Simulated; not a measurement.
# Ge2O8Cu4, PBE: a self-consistent calculation at fixed positions

Program: an electronic-structure code (development build), plane waves with its own PAW datasets. The cell is a known structure type with other elements put in, at an estimated volume. It was generated, and needn't be a real material.

## Input

Lengths are in Å, energies in eV and positions fractional. Keys for the starting density, mixing and convergence are left out.

```yaml
crystal:
  lattice:
    - [0.0, 4.1733322, 4.1733322]
    - [4.1733322, 0.0, 4.1733322]
    - [4.1733322, 4.1733322, 0.0]
  atoms:
    - { symbol: Ge, position: [0.0, 0.0, 0.0] }
    - { symbol: Ge, position: [0.25, 0.25, 0.25] }
    - { symbol: O, position: [0.375, 0.375, 0.375] }
    - { symbol: O, position: [0.375, 0.875, 0.875] }
    - { symbol: O, position: [0.375, 0.375, 0.875] }
    - { symbol: O, position: [0.875, 0.375, 0.875] }
    - { symbol: O, position: [0.875, 0.375, 0.375] }
    - { symbol: O, position: [0.875, 0.875, 0.875] }
    - { symbol: O, position: [0.375, 0.875, 0.375] }
    - { symbol: O, position: [0.875, 0.875, 0.375] }
    - { symbol: Cu, position: [0.625, 0.625, 0.625] }
    - { symbol: Cu, position: [0.125, 0.625, 0.625] }
    - { symbol: Cu, position: [0.625, 0.625, 0.125] }
    - { symbol: Cu, position: [0.625, 0.125, 0.625] }
kpoints:
  mp_grid: { grid: [4, 4, 4], shift: [0.0, 0.0, 0.0] }
magnetization:
  spin_polarized: true
scf:
  occupations: { method: fermi_dirac }
hamiltonian:
  pseudopotentials: { kind: paw }
  xc: pbe
basis:
  ecutwfc: 420
```

## Result

- Free energy: -39622.7643 eV per cell, -2830.1975 eV per atom (its zero depends on the PAW datasets)
- Energy extrapolated to zero smearing: -39622.6264 eV per cell
- Valence electrons: 152
- k-points at the start of the run: 8
- Spin: collinear
- Total spin moment of the cell: about 4.0 μB

Electrons near each atom are the smooth valence density's integral over a sphere (radii in Å: Ge 1.40, O 0.95, Cu 1.40). The spheres may overlap, only waves up to 11 Å⁻¹ are summed, and the values aren't ionic charges. The spin moments are the program's own, from other spheres that don't overlap.

| Atom | Electrons | Spin moment, μB |
|---|---|---|
| Ge 1 | 14.29 | 0.00 |
| Ge 2 | 14.29 | 0.00 |
| O 3 | 5.69 | 0.17 |
| O 4 | 5.69 | 0.17 |
| O 5 | 5.69 | 0.17 |
| O 6 | 5.69 | 0.17 |
| O 7 | 5.69 | 0.17 |
| O 8 | 5.69 | 0.17 |
| O 9 | 5.69 | 0.17 |
| O 10 | 5.69 | 0.17 |
| Cu 11 | 18.69 | 0.62 |
| Cu 12 | 18.69 | 0.62 |
| Cu 13 | 18.69 | 0.62 |
| Cu 14 | 18.69 | 0.62 |

Long-wave Fourier components of the smooth valence density, as the integral over the cell of the density times exp(-iG·r), in electrons:

| h k l | d, Å | Re | Im |
|---|---|---|---|
| 0 0 1 | 4.819 | -12.2 | 12.2 |
| 0 1 0 | 4.819 | -12.2 | 12.2 |
| 1 0 0 | 4.819 | -12.2 | 12.2 |
| 1 1 1 | 4.819 | -12.2 | -12.2 |
| 0 1 -1 | 2.951 | 18.7 | 0.00 |
| 1 0 -1 | 2.951 | 18.7 | 0.00 |
| 1 1 2 | 2.951 | 18.7 | 0.00 |
| 1 -1 0 | 2.951 | 18.7 | 0.00 |
| 1 2 1 | 2.951 | 18.7 | 0.00 |
| 2 1 1 | 2.951 | 18.7 | 0.00 |
| 1 1 -1 | 2.517 | 27.4 | -27.4 |
| 1 2 0 | 2.517 | 27.4 | 27.4 |
| 2 1 0 | 2.517 | 27.4 | 27.4 |
| 2 2 1 | 2.517 | 27.4 | -27.4 |

This state isn't known to be the ground state.
